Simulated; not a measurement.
# F4H8MnCl2, PBE: a self-consistent calculation at fixed positions

Program: an electronic-structure code (development build), plane waves with its own PAW datasets. The cell is a known structure type with other elements put in, then strained and with its atoms displaced. It was generated, and needn't be a real material.

## Input

Lengths are in Å, energies in eV and positions fractional. Keys for the starting density, mixing and convergence are left out.

```yaml
crystal:
  lattice:
    - [4.648614, 4.099763, -0.001032]
    - [4.649944, -4.101271, 0.000336]
    - [1.174362, 0.000516, -4.234272]
  atoms:
    - { symbol: F, position: [0.252528, 0.848276, 0.607538] }
    - { symbol: F, position: [0.151578, 0.747781, 0.389656] }
    - { symbol: F, position: [0.757598, 0.149527, 0.398441] }
    - { symbol: F, position: [0.851017, 0.245398, 0.61291] }
    - { symbol: H, position: [0.328224, 0.986036, 0.4766] }
    - { symbol: H, position: [0.012798, 0.668364, 0.530276] }
    - { symbol: H, position: [0.673658, 0.020602, 0.521617] }
    - { symbol: H, position: [0.986314, 0.339266, 0.477267] }
    - { symbol: Mn, position: [0.99751, 0.007797, 0.998272] }
    - { symbol: Cl, position: [0.283193, 0.286797, 0.996613] }
    - { symbol: Cl, position: [0.714324, 0.719172, 0.001219] }
    - { symbol: H, position: [0.368356, 0.730947, 0.706368] }
    - { symbol: H, position: [0.272191, 0.637398, 0.29923] }
    - { symbol: H, position: [0.641906, 0.272773, 0.30156] }
    - { symbol: H, position: [0.726883, 0.362579, 0.705231] }
kpoints:
  mp_grid: { grid: [3, 3, 4], shift: [0.0, 0.0, 0.5] }
magnetization:
  spin_polarized: false
scf:
  occupations: { method: fermi_dirac }
  lower_state_search: "off"
hamiltonian:
  pseudopotentials: { kind: paw }
  xc: pbe
basis:
  ecutwfc: 420
```

## Result

- Free energy: -9391.5777 eV per cell, -626.1052 eV per atom (its zero depends on the PAW datasets)
- Energy extrapolated to zero smearing: -9391.4418 eV per cell
- Valence electrons: 65
- k-points at the start of the run: 18
- Spin: not polarised

Electrons near each atom are the smooth valence density's integral over a sphere (radii in Å: F 0.96, H 0.66, Mn 1.40, Cl 1.28). The spheres may overlap, only waves up to 11 Å⁻¹ are summed, and the values aren't ionic charges.

| Atom | Electrons |
|---|---|
| F 1 | 7.04 |
| F 2 | 7.05 |
| F 3 | 7.11 |
| F 4 | 7.08 |
| H 5 | 0.82 |
| H 6 | 0.76 |
| H 7 | 0.88 |
| H 8 | 0.73 |
| Mn 9 | 14.08 |
| Cl 10 | 6.13 |
| Cl 11 | 6.13 |
| H 12 | 0.79 |
| H 13 | 0.85 |
| H 14 | 0.77 |
| H 15 | 0.76 |

Long-wave Fourier components of the smooth valence density, as its integral over the cell times exp(-iG·r), in electrons:

| h k l | d, Å | Re | Im |
|---|---|---|---|
| 0 1 0 | 6.051 | 18.1 | -0.60 |
| 1 0 0 | 6.048 | 18.3 | 0.18 |
| 1 1 0 | 4.480 | 24.1 | -0.47 |
| 0 0 1 | 4.234 | 0.17 | 0.50 |
| 1 -1 0 | 4.101 | -0.45 | 1.64 |
| 1 0 1 | 3.807 | 4.81 | 0.11 |
| 0 1 1 | 3.807 | 5.59 | -0.18 |
| 1 1 1 | 3.594 | -1.47 | -0.11 |
| 0 1 -1 | 3.208 | 2.55 | -0.77 |
| 1 0 -1 | 3.207 | 3.15 | 0.13 |
| 0 2 0 | 3.025 | -10.6 | -1.25 |
| 2 0 0 | 3.024 | -10.5 | 0.95 |
| 1 -1 1 | 2.946 | 31.5 | 0.36 |
| 1 -1 -1 | 2.945 | 31.8 | 0.45 |

This state isn't known to be the ground state.
